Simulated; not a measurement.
# Cu2IrZr, PBE: a self-consistent calculation at fixed positions

Program: an electronic-structure code (development build), plane waves with its own PAW datasets. The cell is a known structure type with other elements put in, then strained and with its atoms displaced. It was generated, and needn't be a real material.

## Input

Lengths are in Å, energies in eV and positions fractional. Keys for the starting density, mixing and convergence are left out.

```yaml
crystal:
  lattice:
    - [0.00395, 3.051358, 3.053034]
    - [3.054591, 0.003596, 3.053388]
    - [3.055093, 3.052213, 0.003095]
  atoms:
    - { symbol: Cu, position: [0.757118, 0.777343, 0.709057] }
    - { symbol: Ir, position: [0.480792, 0.525604, 0.46034] }
    - { symbol: Zr, position: [0.240912, 0.257758, 0.258682] }
    - { symbol: Cu, position: [0.989279, 0.975051, 0.006716] }
kpoints:
  mp_grid: { grid: [5, 5, 5], shift: [0.0, 0.0, 0.0] }
magnetization:
  spin_polarized: false
scf:
  occupations: { method: fermi_dirac }
  lower_state_search: "off"
hamiltonian:
  pseudopotentials: { kind: paw }
  xc: pbe
basis:
  ecutwfc: 420
```

## Result

- Free energy: -29370.0939 eV per cell, -7342.5235 eV per atom (its zero depends on the PAW datasets)
- Energy extrapolated to zero smearing: -29370.0595 eV per cell
- Valence electrons: 67
- k-points at the start of the run: 63
- Spin: not polarised

Electrons near each atom are the smooth valence density's integral over a sphere (radii in Å: Cu 1.40, Ir 1.40, Zr 1.40). The spheres may overlap, only waves up to 11 Å⁻¹ are summed, and the values aren't ionic charges.

| Atom | Electrons |
|---|---|
| Cu 1 | 18.80 |
| Ir 2 | 16.28 |
| Zr 3 | 10.47 |
| Cu 4 | 18.76 |

Long-wave Fourier components of the smooth valence density, as its integral over the cell times exp(-iG·r), in electrons:

| h k l | d, Å | Re | Im |
|---|---|---|---|
| 1 1 1 | 3.528 | 5.01 | -8.10 |
| 0 0 1 | 3.523 | 0.04 | 4.52 |
| 0 1 0 | 3.522 | 6.33 | 12.6 |
| 1 0 0 | 3.522 | 5.20 | 8.18 |
| 0 1 1 | 3.053 | 4.03 | 1.95 |
| 1 1 0 | 3.052 | 4.05 | 5.98 |
| 1 0 1 | 3.050 | 3.71 | 0.94 |
| 1 2 1 | 2.159 | 33.3 | 2.40 |
| 1 1 2 | 2.159 | 32.8 | 7.71 |
| 2 1 1 | 2.158 | 33.4 | 5.06 |
| 1 0 -1 | 2.157 | 33.5 | -2.68 |
| 0 1 -1 | 2.156 | 32.3 | -5.18 |
| 1 -1 0 | 2.156 | 33.7 | 2.63 |
| 1 2 2 | 1.842 | 3.83 | 9.63 |

This state isn't known to be the ground state.
